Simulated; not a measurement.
# Co10Tb2, PBE: a self-consistent calculation at fixed positions

Program: an electronic-structure code (development build), plane waves with its own PAW datasets. The cell matches entry 1524504 of the Crystallography Open Database, at 0.990 times its volume per atom.

## Input

Lengths are in Å, energies in eV and positions fractional. Keys for the starting density, mixing and convergence are left out.

```yaml
crystal:
  lattice:
    - [4.930383, 0.0, 3.96862444]
    - [-2.4651915, 4.26983924, 0.0]
    - [4.930383, 0.0, -3.96862444]
  atoms:
    - { symbol: Co, position: [0.16665, 0.6667, 0.16665], spin: 0.0 }
    - { symbol: Co, position: [0.66665, 0.6667, 0.66665], spin: -3.0 }
    - { symbol: Co, position: [0.3333, 0.3333, 0.3333], spin: 0.0 }
    - { symbol: Co, position: [0.8333, 0.3333, 0.8333], spin: -3.0 }
    - { symbol: Co, position: [0.0, 0.0, 0.5], spin: 0.0 }
    - { symbol: Co, position: [0.5, 0.0, 0.0], spin: 3.0 }
    - { symbol: Co, position: [0.0, 0.5, 0.5], spin: -3.0 }
    - { symbol: Co, position: [0.5, 0.5, 0.0], spin: 3.0 }
    - { symbol: Co, position: [0.25, 0.5, 0.75], spin: -3.0 }
    - { symbol: Co, position: [0.75, 0.5, 0.25], spin: 0.0 }
    - { symbol: Tb, position: [0.0, 0.0, 0.0], spin: -6.0 }
    - { symbol: Tb, position: [0.5, 0.0, 0.5], spin: -6.0 }
kpoints:
  mp_grid: { grid: [3, 4, 3], shift: [0.5, 0.0, 0.5] }
magnetization:
  spin_polarized: true
scf:
  occupations: { method: fermi_dirac }
  lower_state_search: "off"
hamiltonian:
  pseudopotentials: { kind: paw }
  xc: pbe
basis:
  ecutwfc: 420
```

## Result

- Free energy: -71150.6096 eV per cell, -5929.2175 eV per atom (its zero depends on the PAW datasets)
- Valence electrons: 208
- Spin: collinear

Electrons near each atom are the smooth valence density's integral over a sphere (radii in Å: Co 1.39, Tb 1.40). The spheres may overlap, only waves up to 11 Å⁻¹ are summed, and the values aren't ionic charges. The spin moments are the program's own, from other spheres that don't overlap.

| Atom | Electrons | Spin moment, μB |
|---|---|---|
| Co 1 | 16.89 | -1.55 |
| Co 2 | 16.89 | -1.55 |
| Co 3 | 16.89 | -1.55 |
| Co 4 | 16.89 | -1.55 |
| Co 5 | 16.90 | -1.57 |
| Co 6 | 16.90 | -1.57 |
| Co 7 | 16.90 | -1.57 |
| Co 8 | 16.90 | -1.57 |
| Co 9 | 16.90 | -1.57 |
| Co 10 | 16.90 | -1.57 |
| Tb 11 | 16.79 | -5.78 |
| Tb 12 | 16.79 | -5.78 |

Long-wave Fourier components of the smooth valence density, as its integral over the cell times exp(-iG·r), in electrons:

| h k l | d, Å | Re | Im |
|---|---|---|---|
| 0 1 0 | 4.270 | -29.2 | 0.00 |
| 1 0 1 | 4.270 | -29.2 | -0.01 |
| 1 -1 1 | 4.270 | -29.3 | -0.01 |
| 1 0 -1 | 3.969 | -0.56 | 0.00 |
| 1 1 -1 | 2.907 | 22.5 | 0.00 |
| 1 -1 -1 | 2.907 | 22.5 | 0.00 |
| 0 0 2 | 2.907 | 22.4 | -0.01 |
| 0 1 -2 | 2.907 | 22.4 | 0.01 |
| 2 0 0 | 2.907 | 22.4 | -0.01 |
| 2 -1 0 | 2.907 | 22.4 | -0.01 |
| 1 1 1 | 2.465 | 41.6 | 0.01 |
| 1 -2 1 | 2.465 | 41.6 | 0.01 |
| 2 -1 2 | 2.465 | 41.6 | 0.03 |
| 0 2 0 | 2.135 | 56.6 | 0.00 |

This state isn't known to be the ground state. An open f shell has many self-consistent states, and a run often ends in a higher one.
